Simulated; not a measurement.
# Ag3BrSe, r2SCAN: a self-consistent calculation at fixed positions

Program: an electronic-structure code (development build), plane waves with its own PAW datasets. The cell is a known structure type with other elements put in, at an estimated volume. It was generated, and needn't be a real material.

## Input

Lengths are in Å, energies in eV and positions fractional. Keys for the starting density, mixing and convergence are left out.

```yaml
crystal:
  lattice:
    - [4.797557, 0.0, 0.0]
    - [0.0, 4.797557, 0.0]
    - [0.0, 0.0, 4.797557]
  atoms:
    - { symbol: Ag, position: [0.515, 0.399, 0.016] }
    - { symbol: Ag, position: [0.016, 0.515, 0.399] }
    - { symbol: Ag, position: [0.399, 0.016, 0.515] }
    - { symbol: Br, position: [0.0, 0.0, 0.0] }
    - { symbol: Se, position: [0.536, 0.536, 0.536] }
kpoints:
  mp_grid: { grid: [4, 4, 4], shift: [0.0, 0.0, 0.0] }
magnetization:
  spin_polarized: false
scf:
  occupations: { method: fermi_dirac }
  lower_state_search: "off"
hamiltonian:
  pseudopotentials: { kind: paw }
  xc: r2scan
basis:
  ecutwfc: 500
```

## Result

- Free energy: -31083.5546 eV per cell, -6216.7109 eV per atom (its zero depends on the PAW datasets)
- Energy extrapolated to zero smearing: -31083.5544 eV per cell
- Valence electrons: 80
- k-points at the start of the run: 14
- Spin: not polarised

Electrons near each atom are the smooth valence density's integral over a sphere (radii in Å: Ag 1.40, Br 1.40, Se 1.40). The spheres may overlap, only waves up to 11 Å⁻¹ are summed, and the values aren't ionic charges.

| Atom | Electrons |
|---|---|
| Ag 1 | 18.10 |
| Ag 2 | 18.10 |
| Ag 3 | 18.10 |
| Br 4 | 6.06 |
| Se 5 | 15.50 |

Long-wave Fourier components of the smooth valence density, as its integral over the cell times exp(-iG·r), in electrons:

| h k l | d, Å | Re | Im |
|---|---|---|---|
| 0 0 1 | 4.798 | -21.0 | -6.50 |
| 0 1 0 | 4.798 | -21.0 | -6.50 |
| 1 0 0 | 4.798 | -21.0 | -6.50 |
| 0 1 1 | 3.392 | 0.58 | -2.41 |
| 0 1 -1 | 3.392 | 1.60 | -18.2 |
| 1 0 1 | 3.392 | 0.58 | -2.41 |
| 1 0 -1 | 3.392 | 1.60 | 18.2 |
| 1 1 0 | 3.392 | 0.58 | -2.41 |
| 1 -1 0 | 3.392 | 1.60 | -18.2 |
| 1 1 1 | 2.770 | 26.7 | 21.7 |
| 1 1 -1 | 2.770 | 19.6 | 7.64 |
| 1 -1 1 | 2.770 | 19.6 | 7.64 |
| 1 -1 -1 | 2.770 | 19.6 | -7.64 |
| 0 0 2 | 2.399 | 33.5 | 1.93 |

This state isn't known to be the ground state.
